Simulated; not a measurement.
# BaRe2As2O8, a composed functional: a self-consistent calculation at fixed positions

Program: an electronic-structure code (development build), plane waves with its own PAW datasets. The cell is a known structure type with other elements put in, then strained and with its atoms displaced. It was generated, and needn't be a real material.

## Input

Lengths are in Å, energies in eV and positions fractional. Keys for the starting density, mixing and convergence are left out.

```yaml
crystal:
  lattice:
    - [5.245134, -0.001339, 0.020561]
    - [-2.623726, 4.540047, -0.003781]
    - [0.032928, -3.014512, 8.203169]
  atoms:
    - { symbol: Ba, position: [0.001752, 0.002419, 0.006029] }
    - { symbol: Re, position: [0.179674, 0.329641, 0.495173] }
    - { symbol: Re, position: [0.848142, 0.662881, 0.488671] }
    - { symbol: As, position: [0.424025, 0.869073, 0.272638] }
    - { symbol: As, position: [0.571932, 0.138983, 0.713282] }
    - { symbol: O, position: [0.346741, 0.715159, 0.069881] }
    - { symbol: O, position: [0.618142, 0.279972, 0.947928] }
    - { symbol: O, position: [0.121029, 0.557446, 0.343202] }
    - { symbol: O, position: [0.796381, 0.935967, 0.355248] }
    - { symbol: O, position: [0.437633, 0.198359, 0.346458] }
    - { symbol: O, position: [0.874873, 0.431579, 0.650044] }
    - { symbol: O, position: [0.218683, 0.093203, 0.664628] }
    - { symbol: O, position: [0.558083, 0.799275, 0.66115] }
kpoints:
  mp_grid: { grid: [4, 4, 3], shift: [0.5, 0.5, 0.5] }
magnetization:
  spin_polarized: false
scf:
  occupations: { method: fermi_dirac }
  lower_state_search: "off"
hamiltonian:
  pseudopotentials: { kind: paw }
  xc: { exchange: { rpbe: 0.73, rpw86: 0.27 }, correlation: lda }
basis:
  ecutwfc: 420
```

## Result

- Free energy: -42436.0027 eV per cell, -3264.3079 eV per atom (its zero depends on the PAW datasets)
- Energy extrapolated to zero smearing: -42435.8548 eV per cell
- Valence electrons: 118
- k-points at the start of the run: 24
- Spin: not polarised

Electrons near each atom are the smooth valence density's integral over a sphere (radii in Å: Ba 1.40, Re 1.40, As 1.40, O 0.95). The spheres may overlap, only waves up to 11 Å⁻¹ are summed, and the values aren't ionic charges.

| Atom | Electrons |
|---|---|
| Ba 1 | 7.28 |
| Re 2 | 13.61 |
| Re 3 | 13.52 |
| As 4 | 16.21 |
| As 5 | 15.75 |
| O 6 | 5.77 |
| O 7 | 5.58 |
| O 8 | 5.75 |
| O 9 | 5.75 |
| O 10 | 5.96 |
| O 11 | 5.75 |
| O 12 | 5.75 |
| O 13 | 5.84 |

Long-wave Fourier components of the smooth valence density, as its integral over the cell times exp(-iG·r), in electrons:

| h k l | d, Å | Re | Im |
|---|---|---|---|
| 0 0 1 | 8.207 | -32.6 | -2.07 |
| 1 0 0 | 4.472 | -11.3 | -2.20 |
| 1 -1 0 | 4.463 | -14.1 | -2.09 |
| 0 1 -1 | 4.462 | -10.7 | 1.29 |
| 1 -1 1 | 4.269 | 6.29 | 1.46 |
| 0 1 0 | 4.263 | 10.7 | -1.90 |
| 1 0 -1 | 4.249 | 5.45 | 0.85 |
| 0 0 2 | 4.104 | 1.05 | -0.41 |
| 1 0 1 | 3.668 | -21.1 | -1.80 |
| 0 1 -2 | 3.648 | -22.0 | 0.17 |
| 1 -1 -1 | 3.646 | -17.1 | -0.51 |
| 1 -1 2 | 3.348 | 29.4 | 1.82 |
| 0 1 1 | 3.342 | 25.9 | 1.35 |
| 1 0 -2 | 3.325 | 27.3 | -1.58 |

This state isn't known to be the ground state.
